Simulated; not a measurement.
# AlAs, r2SCAN: a self-consistent calculation at fixed positions

Program: an electronic-structure code (development build), plane waves with its own PAW datasets. The cell matches entry 9008830 of the Crystallography Open Database, at 0.995 times its volume per atom.

## Input

Lengths are in Å, energies in eV and positions fractional. Keys for the starting density, mixing and convergence are left out.

```yaml
crystal:
  lattice:
    - [0.0, 2.805516, 2.805516]
    - [2.805516, 0.0, 2.805516]
    - [2.805516, 2.805516, 0.0]
  atoms:
    - { symbol: Al, position: [0.0, 0.0, 0.0] }
    - { symbol: As, position: [0.25, 0.25, 0.25] }
kpoints:
  mp_grid: { grid: [6, 6, 6], shift: [0.0, 0.0, 0.0] }
magnetization:
  spin_polarized: false
scf:
  occupations: { method: fermi_dirac, width: 0.0272 }
  lower_state_search: "off"
hamiltonian:
  pseudopotentials: { kind: paw }
  xc: r2scan
basis:
  ecutwfc: 500
```

## Result

- Free energy: -5406.2209 eV per cell, -2703.1104 eV per atom (its zero depends on the PAW datasets)
- Energy extrapolated to zero smearing: -5406.2209 eV per cell
- Valence electrons: 18
- k-points at the start of the run: 16
- Spin: not polarised

Electrons near each atom are the smooth valence density's integral over a sphere (radii in Å: Al 1.40, As 1.40). The spheres may overlap, only waves up to 11 Å⁻¹ are summed, and the values aren't ionic charges.

| Atom | Electrons |
|---|---|
| Al 1 | 2.25 |
| As 2 | 14.41 |

Long-wave Fourier components of the smooth valence density, as its integral over the cell times exp(-iG·r), in electrons:

| h k l | d, Å | Re | Im |
|---|---|---|---|
| 0 0 1 | 3.240 | 0.63 | -10.7 |
| 0 1 0 | 3.240 | 0.63 | -10.7 |
| 1 0 0 | 3.240 | 0.63 | -10.7 |
| 1 1 1 | 3.240 | 0.63 | 10.7 |
| 0 1 1 | 2.805 | -9.32 | 0.00 |
| 1 0 1 | 2.805 | -9.32 | 0.00 |
| 1 1 0 | 2.805 | -9.32 | 0.00 |
| 0 1 -1 | 1.984 | 6.93 | 0.00 |
| 1 0 -1 | 1.984 | 6.93 | 0.00 |
| 1 1 2 | 1.984 | 6.93 | 0.00 |
| 1 2 1 | 1.984 | 6.93 | 0.00 |
| 1 -1 0 | 1.984 | 6.93 | 0.00 |
| 2 1 1 | 1.984 | 6.93 | 0.00 |
| 0 1 2 | 1.692 | -0.20 | 5.82 |

This state isn't known to be the ground state.
